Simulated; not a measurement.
# Sr2F12Pb2, r2SCAN: a self-consistent calculation at fixed positions

Program: an electronic-structure code (development build), plane waves with its own PAW datasets. The cell matches entry 1537424 of the Crystallography Open Database, at 1.022 times its volume per atom.

## Input

Lengths are in Å, energies in eV and positions fractional. Keys for the starting density, mixing and convergence are left out.

```yaml
crystal:
  lattice:
    - [5.248841, 0.0, 0.0]
    - [0.0, 5.248841, 0.0]
    - [0.0, 0.0, 9.026797]
  atoms:
    - { symbol: Sr, position: [0.0, 0.0, 0.0] }
    - { symbol: Sr, position: [0.0, 0.0, 0.5] }
    - { symbol: F, position: [0.196, 0.196, 0.25] }
    - { symbol: F, position: [0.804, 0.196, 0.75] }
    - { symbol: F, position: [0.804, 0.804, 0.25] }
    - { symbol: F, position: [0.196, 0.804, 0.75] }
    - { symbol: F, position: [0.804, 0.804, 0.75] }
    - { symbol: F, position: [0.196, 0.804, 0.25] }
    - { symbol: F, position: [0.196, 0.196, 0.75] }
    - { symbol: F, position: [0.804, 0.196, 0.25] }
    - { symbol: F, position: [0.0, 0.5, 0.5] }
    - { symbol: F, position: [0.5, 0.0, 0.0] }
    - { symbol: F, position: [0.5, 0.5, 0.0] }
    - { symbol: F, position: [0.5, 0.5, 0.5] }
    - { symbol: Pb, position: [0.5, 0.5, 0.25] }
    - { symbol: Pb, position: [0.5, 0.5, 0.75] }
kpoints:
  mp_grid: { grid: [4, 4, 2], shift: [0.0, 0.0, 0.5] }
magnetization:
  spin_polarized: false
scf:
  occupations: { method: fermi_dirac }
  lower_state_search: "off"
hamiltonian:
  pseudopotentials: { kind: paw }
  xc: r2scan
basis:
  ecutwfc: 500
```

## Result

- Free energy: -40672.7295 eV per cell, -2542.0456 eV per atom (its zero depends on the PAW datasets)
- Energy extrapolated to zero smearing: -40672.6499 eV per cell
- Valence electrons: 132
- k-points at the start of the run: 6
- Spin: not polarised

Electrons near each atom are the smooth valence density's integral over a sphere (radii in Å: Sr 1.40, F 0.96, Pb 1.40). The spheres may overlap, only waves up to 11 Å⁻¹ are summed, and the values aren't ionic charges.

| Atom | Electrons |
|---|---|
| Sr 1 | 7.92 |
| Sr 2 | 7.92 |
| F 3 | 6.66 |
| F 4 | 6.66 |
| F 5 | 6.66 |
| F 6 | 6.66 |
| F 7 | 6.66 |
| F 8 | 6.66 |
| F 9 | 6.66 |
| F 10 | 6.66 |
| F 11 | 6.66 |
| F 12 | 6.66 |
| F 13 | 6.69 |
| F 14 | 6.69 |
| Pb 15 | 11.69 |
| Pb 16 | 11.69 |

Long-wave Fourier components of the smooth valence density, as the integral over the cell of the density times exp(-iG·r), in electrons:

| h k l | d, Å | Re | Im |
|---|---|---|---|
| 0 1 0 | 5.249 | -2.68 | 0.00 |
| 1 0 0 | 5.249 | -2.68 | 0.00 |
| 0 1 1 | 4.537 | 13.3 | 0.00 |
| 0 1 -1 | 4.537 | 13.3 | 0.00 |
| 1 0 1 | 4.537 | -13.3 | 0.00 |
| 1 0 -1 | 4.537 | -13.3 | 0.00 |
| 0 0 2 | 4.513 | -32.1 | 0.00 |
| 1 1 0 | 3.712 | 34.0 | 0.00 |
| 1 -1 0 | 3.712 | 34.0 | 0.00 |
| 0 1 2 | 3.422 | 0.09 | 0.00 |
| 0 1 -2 | 3.422 | 0.09 | 0.00 |
| 1 0 2 | 3.422 | 0.09 | 0.00 |
| 1 0 -2 | 3.422 | 0.09 | 0.00 |
| 1 1 2 | 2.867 | -9.88 | 0.00 |

This state isn't known to be the ground state.
